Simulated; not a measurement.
# N, r2SCAN: a self-consistent calculation at fixed positions

Program: an electronic-structure code (development build), plane waves with its own PAW datasets. The system is an isolated atom, molecule or cluster in a periodic box.

## Input

Lengths are in Å, energies in eV and positions fractional. Keys for the starting density, mixing and convergence are left out.

```yaml
crystal:
  lattice:
    - [7.525505, 0.0, 0.0]
    - [0.0, 7.525505, 0.0]
    - [0.0, 0.0, 7.525505]
  atoms:
    - { symbol: "N", position: [0.5, 0.5, 0.5], spin: 3.0 }
kpoints:
  mp_grid: { grid: [1, 1, 1], shift: [0.0, 0.0, 0.0] }
magnetization:
  spin_polarized: true
scf:
  occupations: { method: fermi_dirac, width: 0.0138 }
hamiltonian:
  pseudopotentials: { kind: paw }
  xc: r2scan
basis:
  ecutwfc: 500
```

## Result

- Free energy: -380.0220 eV per cell, -380.0220 eV per atom (its zero depends on the PAW datasets)
- Energy extrapolated to zero smearing: -380.0220 eV per cell
- Valence electrons: 5
- k-points at the start of the run: 1
- Spin: collinear
- Total spin moment of the cell: about 3.0 μB

Electrons near each atom are the smooth valence density's integral over a sphere (radii in Å: N 1.02). The spheres may overlap, only waves up to 11 Å⁻¹ are summed, and the values aren't ionic charges. The spin moments are the program's own, from other spheres that don't overlap.

| Atom | Electrons | Spin moment, μB |
|---|---|---|
| N 1 | 4.05 | 3.00 |

Long-wave Fourier components of the smooth valence density, as its integral over the cell times exp(-iG·r), in electrons:

| h k l | d, Å | Re | Im |
|---|---|---|---|
| 0 0 1 | 7.526 | -4.63 | 0.00 |
| 0 1 0 | 7.526 | -4.63 | 0.00 |
| 1 0 0 | 7.526 | -4.63 | 0.00 |
| 0 1 1 | 5.321 | 4.29 | 0.00 |
| 0 1 -1 | 5.321 | 4.29 | 0.00 |
| 1 0 1 | 5.321 | 4.29 | 0.00 |
| 1 0 -1 | 5.321 | 4.29 | 0.00 |
| 1 1 0 | 5.321 | 4.29 | 0.00 |
| 1 -1 0 | 5.321 | 4.29 | 0.00 |
| 1 1 1 | 4.345 | -3.99 | 0.00 |
| 1 1 -1 | 4.345 | -3.99 | 0.00 |
| 1 -1 1 | 4.345 | -3.99 | 0.00 |
| 1 -1 -1 | 4.345 | -3.99 | 0.00 |
| 0 0 2 | 3.763 | 3.71 | 0.00 |

This state isn't known to be the ground state.
